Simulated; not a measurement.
# Se4Cl4Hg6, a composed functional: a self-consistent calculation at fixed positions

Program: an electronic-structure code (development build), plane waves with its own PAW datasets. The cell is a slab in vacuum. It was generated, and needn't be a real material.

## Input

Lengths are in Å, energies in eV and positions fractional. Keys for the starting density, mixing and convergence are left out.

```yaml
crystal:
  lattice:
    - [7.776502, 0.0, 0.0]
    - [-2.582563, 7.305449, 0.0]
    - [0.0, 0.0, 17.076076]
  atoms:
    - { symbol: Se, position: [0.196237, 0.19755, 0.256633] }
    - { symbol: Se, position: [0.74095, 0.633005, 0.24786] }
    - { symbol: Se, position: [0.455944, 0.97058, 0.041438] }
    - { symbol: Se, position: [0.855816, 0.389438, 0.057556] }
    - { symbol: Cl, position: [0.961295, 0.93886, 0.061754] }
    - { symbol: Cl, position: [0.677363, 0.177414, 0.231712] }
    - { symbol: Cl, position: [0.205633, 0.680885, 0.235418] }
    - { symbol: Cl, position: [0.445777, 0.454974, 0.058878] }
    - { symbol: Hg, position: [0.34776, 0.119168, 0.161666] }
    - { symbol: Hg, position: [0.51251, 0.789221, 0.352661] }
    - { symbol: Hg, position: [0.036741, 0.315725, 0.169561] }
    - { symbol: Hg, position: [0.553618, 0.729736, 0.155049] }
    - { symbol: Hg, position: [0.965263, 0.874994, 0.2726] }
    - { symbol: Hg, position: [0.146184, 0.693064, 0.033287] }
kpoints:
  mp_grid: { grid: [3, 3, 1], shift: [0.5, 0.0, 0.0] }
magnetization:
  spin_polarized: false
scf:
  occupations: { method: fermi_dirac, width: 0.0861 }
  lower_state_search: "off"
hamiltonian:
  pseudopotentials: { kind: paw }
  xc: { exchange: r2scan, correlation: pbe }
basis:
  ecutwfc: 500
```

## Result

- Free energy: -109202.1374 eV per cell, -7800.1527 eV per atom (its zero depends on the PAW datasets)
- Energy extrapolated to zero smearing: -109202.0347 eV per cell
- Valence electrons: 212
- k-points at the start of the run: 5
- Spin: not polarised

Electrons near each atom are the smooth valence density's integral over a sphere (radii in Å: Se 1.40, Cl 1.28, Hg 1.40). The spheres may overlap, only waves up to 11 Å⁻¹ are summed, and the values aren't ionic charges.

| Atom | Electrons |
|---|---|
| Se 1 | 15.56 |
| Se 2 | 15.41 |
| Se 3 | 14.88 |
| Se 4 | 14.79 |
| Cl 5 | 6.15 |
| Cl 6 | 6.21 |
| Cl 7 | 6.21 |
| Cl 8 | 6.18 |
| Hg 9 | 18.74 |
| Hg 10 | 18.41 |
| Hg 11 | 18.66 |
| Hg 12 | 18.48 |
| Hg 13 | 18.85 |
| Hg 14 | 18.43 |

Long-wave Fourier components of the smooth valence density, as its integral over the cell times exp(-iG·r), in electrons:

| h k l | d, Å | Re | Im |
|---|---|---|---|
| 0 0 1 | 17.076 | 79.4 | -149 |
| 0 0 2 | 8.538 | -40.1 | -62.6 |
| 1 0 0 | 7.332 | -1.30 | -14.5 |
| 0 1 0 | 7.305 | 12.7 | 27.3 |
| 1 0 1 | 6.737 | 1.29 | -14.9 |
| 1 0 -1 | 6.737 | 12.9 | -14.0 |
| 0 1 1 | 6.717 | 9.21 | -17.7 |
| 0 1 -1 | 6.717 | -19.9 | 7.30 |
| 1 -1 0 | 6.338 | -0.60 | 5.70 |
| 1 -1 1 | 5.942 | -22.7 | -34.3 |
| 1 -1 -1 | 5.942 | -37.0 | 13.2 |
| 0 0 3 | 5.692 | 5.44 | 1.26 |
| 1 0 2 | 5.562 | -20.2 | -11.0 |
| 1 0 -2 | 5.562 | 3.33 | -1.11 |

This state isn't known to be the ground state.
